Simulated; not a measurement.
# W2BiCuO8, PBE +U: a self-consistent calculation at fixed positions

Program: an electronic-structure code (development build), plane waves with its own PAW datasets. The cell is strained, with displaced atoms. It was generated, and needn't be a real material.

## Input

Lengths are in Å, energies in eV and positions fractional. Keys for the starting density, mixing and convergence are left out.

```yaml
crystal:
  lattice:
    - [6.136866, -0.07161, 0.045665]
    - [-2.197512, 5.873911, -0.044085]
    - [-0.105278, -2.171244, 4.698354]
  atoms:
    - { symbol: W, position: [0.037379, 0.605571, 0.405882] }
    - { symbol: W, position: [0.374649, 0.57482, 0.877847] }
    - { symbol: Bi, position: [0.717626, 0.146354, 0.689334] }
    - { symbol: Cu, position: [0.179337, 0.080841, 0.126628] }
    - { symbol: O, position: [0.169888, 0.794798, 0.198977] }
    - { symbol: O, position: [0.932473, 0.837263, 0.613744] }
    - { symbol: O, position: [0.788508, 0.357279, 0.110635] }
    - { symbol: O, position: [0.222507, 0.397701, 0.113444] }
    - { symbol: O, position: [0.512398, 0.397164, 0.653248] }
    - { symbol: O, position: [0.659348, 0.823515, 0.079368] }
    - { symbol: O, position: [0.05752, 0.441045, 0.639507] }
    - { symbol: O, position: [0.349852, 0.782039, 0.682686] }
kpoints:
  mp_grid: { grid: [3, 4, 4], shift: [0.5, 0.5, 0.0] }
magnetization:
  spin_polarized: false
scf:
  occupations: { method: fermi_dirac, width: 0.0529 }
  lower_state_search: "off"
hamiltonian:
  pseudopotentials: { kind: paw }
  xc: pbe
  hubbard:
    projectors: all-electron-ortho-atomic
    sites:
      - { species: Cu, l: d, u_eff: 1.26 }
      - { species: W, l: d, u_eff: 2.87 }
basis:
  ecutwfc: 420
```

## Result

- Free energy: -44323.4808 eV per cell, -3693.6234 eV per atom (its zero depends on the PAW datasets)
- Energy extrapolated to zero smearing: -44323.4808 eV per cell
- Valence electrons: 110
- k-points at the start of the run: 24
- Spin: not polarised

Electrons near each atom are the smooth valence density's integral over a sphere (radii in Å: W 1.40, Bi 1.40, Cu 1.40, O 0.95). The spheres may overlap, only waves up to 11 Å⁻¹ are summed, and the values aren't ionic charges.

| Atom | Electrons |
|---|---|
| W 1 | 13.58 |
| W 2 | 13.55 |
| Bi 3 | 12.65 |
| Cu 4 | 18.48 |
| O 5 | 5.75 |
| O 6 | 5.72 |
| O 7 | 5.81 |
| O 8 | 5.74 |
| O 9 | 5.80 |
| O 10 | 5.66 |
| O 11 | 5.86 |
| O 12 | 5.76 |

Eigenvalues of the Hubbard occupation matrices (for one spin):

- W 1 5d: 0.34 0.36 0.37 0.39 0.40
- W 2 5d: 0.34 0.37 0.38 0.38 0.40
- Cu 4 3d: 0.91 0.98 0.99 1.00 1.00

Long-wave Fourier components of the smooth valence density, as the integral over the cell of the density times exp(-iG·r), in electrons:

| h k l | d, Å | Re | Im |
|---|---|---|---|
| 1 0 0 | 5.634 | 11.4 | -18.5 |
| 0 1 0 | 5.297 | -5.40 | 1.50 |
| 1 -1 0 | 4.965 | -6.44 | 3.22 |
| 0 0 1 | 4.689 | 8.47 | 1.71 |
| 0 1 -1 | 4.613 | 6.55 | 1.64 |
| 1 0 -1 | 3.962 | 6.03 | 5.53 |
| 1 -1 1 | 3.916 | 1.31 | -1.91 |
| 1 0 1 | 3.329 | -21.0 | -28.7 |
| 1 1 -1 | 3.300 | 19.0 | -35.4 |
| 1 1 0 | 3.267 | 9.42 | 3.47 |
| 1 -1 -1 | 3.058 | 32.0 | 13.0 |
| 2 -1 0 | 3.036 | -8.83 | -25.9 |
| 1 -2 1 | 2.996 | 20.8 | -25.8 |
| 0 1 1 | 2.945 | 6.67 | -13.6 |

This state isn't known to be the ground state.
